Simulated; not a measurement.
# Se4HgIn2, PBEsol: a self-consistent calculation at fixed positions

Program: an electronic-structure code (development build), plane waves with its own PAW datasets. The cell matches entry 1537377 of the Crystallography Open Database, at 1.028 times its volume per atom.

## Input

Lengths are in Å, energies in eV and positions fractional. Keys for the starting density, mixing and convergence are left out.

```yaml
crystal:
  lattice:
    - [0.0, 5.816666, 0.0]
    - [5.816666, 0.0, 0.0]
    - [2.908333, 2.908333, -5.953908]
  atoms:
    - { symbol: Se, position: [0.367, 0.407, 0.726] }
    - { symbol: Se, position: [0.593, 0.093, 0.274] }
    - { symbol: Se, position: [0.907, 0.867, 0.726] }
    - { symbol: Se, position: [0.133, 0.633, 0.274] }
    - { symbol: Hg, position: [0.0, 0.0, 0.0] }
    - { symbol: In, position: [0.75, 0.25, 0.5] }
    - { symbol: In, position: [0.5, 0.5, 0.0] }
kpoints:
  mp_grid: { grid: [4, 4, 3], shift: [0.5, 0.5, 0.0] }
magnetization:
  spin_polarized: false
scf:
  occupations: { method: fermi_dirac, width: 0.0792 }
  lower_state_search: "off"
hamiltonian:
  pseudopotentials: { kind: paw }
  xc: pbesol
basis:
  ecutwfc: 420
```

## Result

- Free energy: -46418.6722 eV per cell, -6631.2389 eV per atom (its zero depends on the PAW datasets)
- Energy extrapolated to zero smearing: -46418.6722 eV per cell
- Valence electrons: 110
- k-points at the start of the run: 24
- Spin: not polarised

Electrons near each atom are the smooth valence density's integral over a sphere (radii in Å: Se 1.40, Hg 1.40, In 1.40). The spheres may overlap, only waves up to 11 Å⁻¹ are summed, and the values aren't ionic charges.

| Atom | Electrons |
|---|---|
| Se 1 | 15.00 |
| Se 2 | 15.00 |
| Se 3 | 15.00 |
| Se 4 | 15.00 |
| Hg 5 | 18.65 |
| In 6 | 11.53 |
| In 7 | 11.48 |

Long-wave Fourier components of the smooth valence density, as its integral over the cell times exp(-iG·r), in electrons:

| h k l | d, Å | Re | Im |
|---|---|---|---|
| 0 0 1 | 5.954 | 8.84 | 0.00 |
| 0 1 0 | 5.226 | 6.37 | -5.14 |
| 0 1 1 | 5.226 | 6.37 | 5.14 |
| 1 0 0 | 5.226 | 6.37 | 5.14 |
| 1 0 1 | 5.226 | 6.37 | -5.14 |
| 1 1 1 | 4.113 | 14.4 | 0.00 |
| 1 -1 0 | 4.113 | 14.4 | 0.00 |
| 1 1 0 | 3.384 | 30.3 | 45.6 |
| 1 1 2 | 3.384 | 30.3 | -45.6 |
| 1 -1 1 | 3.384 | 30.3 | 45.6 |
| 1 -1 -1 | 3.384 | 30.3 | -45.6 |
| 0 1 2 | 3.279 | 5.33 | -11.0 |
| 0 1 -1 | 3.279 | 5.33 | 11.0 |
| 1 0 2 | 3.279 | 5.33 | 11.0 |

This state isn't known to be the ground state.
